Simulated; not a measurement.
# ThSe2, a composed functional: a self-consistent calculation at fixed positions

Program: an electronic-structure code (development build), plane waves with its own PAW datasets. The cell is a known structure type with other elements put in, at an estimated volume. It was generated, and needn't be a real material.

## Input

Lengths are in Å, energies in eV and positions fractional. Keys for the starting density, mixing and convergence are left out.

```yaml
crystal:
  lattice:
    - [-1.852555, 3.194857, 0.0]
    - [1.852555, 0.0, 12.65791]
    - [1.852555, 3.194857, 0.0]
  atoms:
    - { symbol: Th, position: [0.92, 0.0, 0.92] }
    - { symbol: Se, position: [0.3584, 0.1928, 0.1656] }
    - { symbol: Se, position: [0.1656, 0.8072, 0.3584] }
kpoints:
  mp_grid: { grid: [6, 2, 6], shift: [0.5, 0.0, 0.5] }
magnetization:
  spin_polarized: false
scf:
  occupations: { method: fermi_dirac }
  lower_state_search: "off"
hamiltonian:
  pseudopotentials: { kind: paw }
  xc: { exchange: r2scan, correlation: pbe }
basis:
  ecutwfc: 500
```

## Result

- Free energy: -24199.4055 eV per cell, -8066.4685 eV per atom (its zero depends on the PAW datasets)
- Energy extrapolated to zero smearing: -24199.3198 eV per cell
- Valence electrons: 44
- k-points at the start of the run: 24
- Spin: not polarised

Electrons near each atom are the smooth valence density's integral over a sphere (radii in Å: Th 1.40, Se 1.40). The spheres may overlap, only waves up to 11 Å⁻¹ are summed, and the values aren't ionic charges.

| Atom | Electrons |
|---|---|
| Th 1 | 8.43 |
| Se 2 | 14.81 |
| Se 3 | 14.81 |

Long-wave Fourier components of the smooth valence density, as the integral over the cell of the density times exp(-iG·r), in electrons:

| h k l | d, Å | Re | Im |
|---|---|---|---|
| 0 1 0 | 12.658 | 22.0 | 0.00 |
| 0 2 0 | 6.329 | -13.1 | 0.00 |
| 0 3 0 | 4.219 | -16.7 | 0.00 |
| 1 0 1 | 3.195 | -20.1 | 6.97 |
| 0 0 1 | 3.180 | 2.27 | -16.5 |
| 0 1 1 | 3.180 | 2.27 | -16.5 |
| 1 0 0 | 3.180 | 2.27 | -16.5 |
| 1 -1 0 | 3.180 | 2.27 | -16.5 |
| 0 4 0 | 3.164 | 6.85 | 0.00 |
| 1 1 1 | 3.098 | -5.67 | 4.56 |
| 1 -1 1 | 3.098 | -5.67 | 4.56 |
| 0 1 -1 | 2.996 | 3.66 | -6.95 |
| 0 2 1 | 2.996 | 3.66 | 6.95 |
| 1 1 0 | 2.996 | 3.66 | 6.95 |

This state isn't known to be the ground state.
